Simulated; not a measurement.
# H8Cl2N4Zn, PBE: a self-consistent calculation at fixed positions

Program: an electronic-structure code (development build), plane waves with its own PAW datasets. The cell is strained, with displaced atoms. It was generated, and needn't be a real material.

## Input

Lengths are in Å, energies in eV and positions fractional. Keys for the starting density, mixing and convergence are left out.

```yaml
crystal:
  lattice:
    - [4.595009, 4.11518, -0.0116]
    - [4.514215, -4.023472, -0.06409]
    - [1.153947, -0.015092, -4.032423]
  atoms:
    - { symbol: H, position: [0.326887, 0.992243, 0.474796] }
    - { symbol: H, position: [0.001219, 0.67423, 0.536582] }
    - { symbol: H, position: [0.673368, 0.002618, 0.537604] }
    - { symbol: H, position: [0.004825, 0.323659, 0.456798] }
    - { symbol: Cl, position: [0.286103, 0.289389, 0.001486] }
    - { symbol: Cl, position: [0.716973, 0.708009, 0.000513] }
    - { symbol: "N", position: [0.243408, 0.857984, 0.632346] }
    - { symbol: "N", position: [0.152921, 0.762234, 0.382048] }
    - { symbol: "N", position: [0.75744, 0.146502, 0.384405] }
    - { symbol: "N", position: [0.849958, 0.243975, 0.614643] }
    - { symbol: H, position: [0.388244, 0.728315, 0.665435] }
    - { symbol: H, position: [0.260564, 0.609362, 0.331929] }
    - { symbol: H, position: [0.618622, 0.270476, 0.343034] }
    - { symbol: H, position: [0.733306, 0.382679, 0.674485] }
    - { symbol: Zn, position: [0.002564, 0.004682, 0.99537] }
kpoints:
  mp_grid: { grid: [3, 3, 5], shift: [0.0, 0.0, 0.5] }
magnetization:
  spin_polarized: false
scf:
  occupations: { method: fermi_dirac }
  lower_state_search: "off"
hamiltonian:
  pseudopotentials: { kind: paw }
  xc: pbe
basis:
  ecutwfc: 420
```

## Result

- Free energy: -7145.1667 eV per cell, -476.3444 eV per atom (its zero depends on the PAW datasets)
- Energy extrapolated to zero smearing: -7145.1667 eV per cell
- Valence electrons: 54
- k-points at the start of the run: 23
- Spin: not polarised

Electrons near each atom are the smooth valence density's integral over a sphere (radii in Å: H 0.66, Cl 1.28, N 1.02, Zn 1.40). The spheres may overlap, only waves up to 11 Å⁻¹ are summed, and the values aren't ionic charges.

| Atom | Electrons |
|---|---|
| H 1 | 0.93 |
| H 2 | 0.78 |
| H 3 | 0.87 |
| H 4 | 0.78 |
| Cl 5 | 6.20 |
| Cl 6 | 6.20 |
| N 7 | 5.26 |
| N 8 | 5.19 |
| N 9 | 5.34 |
| N 10 | 5.30 |
| H 11 | 0.78 |
| H 12 | 0.81 |
| H 13 | 0.84 |
| H 14 | 0.85 |
| Zn 15 | 11.20 |

Long-wave Fourier components of the smooth valence density, as its integral over the cell times exp(-iG·r), in electrons:

| h k l | d, Å | Re | Im |
|---|---|---|---|
| 1 0 0 | 6.023 | 13.3 | -0.19 |
| 0 1 0 | 5.887 | 13.2 | -0.42 |
| 1 1 0 | 4.368 | 15.2 | -0.72 |
| 1 -1 0 | 4.068 | 4.07 | -0.13 |
| 0 0 1 | 4.022 | 3.87 | 0.50 |
| 0 1 1 | 3.683 | 3.44 | 0.52 |
| 1 0 1 | 3.675 | 4.25 | -0.22 |
| 1 1 1 | 3.493 | -0.52 | -0.01 |
| 1 0 -1 | 3.091 | 3.14 | -0.56 |
| 0 1 -1 | 3.049 | 3.02 | -0.39 |
| 2 0 0 | 3.011 | -7.50 | -0.15 |
| 0 2 0 | 2.944 | -6.33 | -0.28 |
| 1 -1 -1 | 2.880 | 23.3 | -0.17 |
| 1 -1 1 | 2.842 | 23.6 | -0.07 |

This state isn't known to be the ground state.
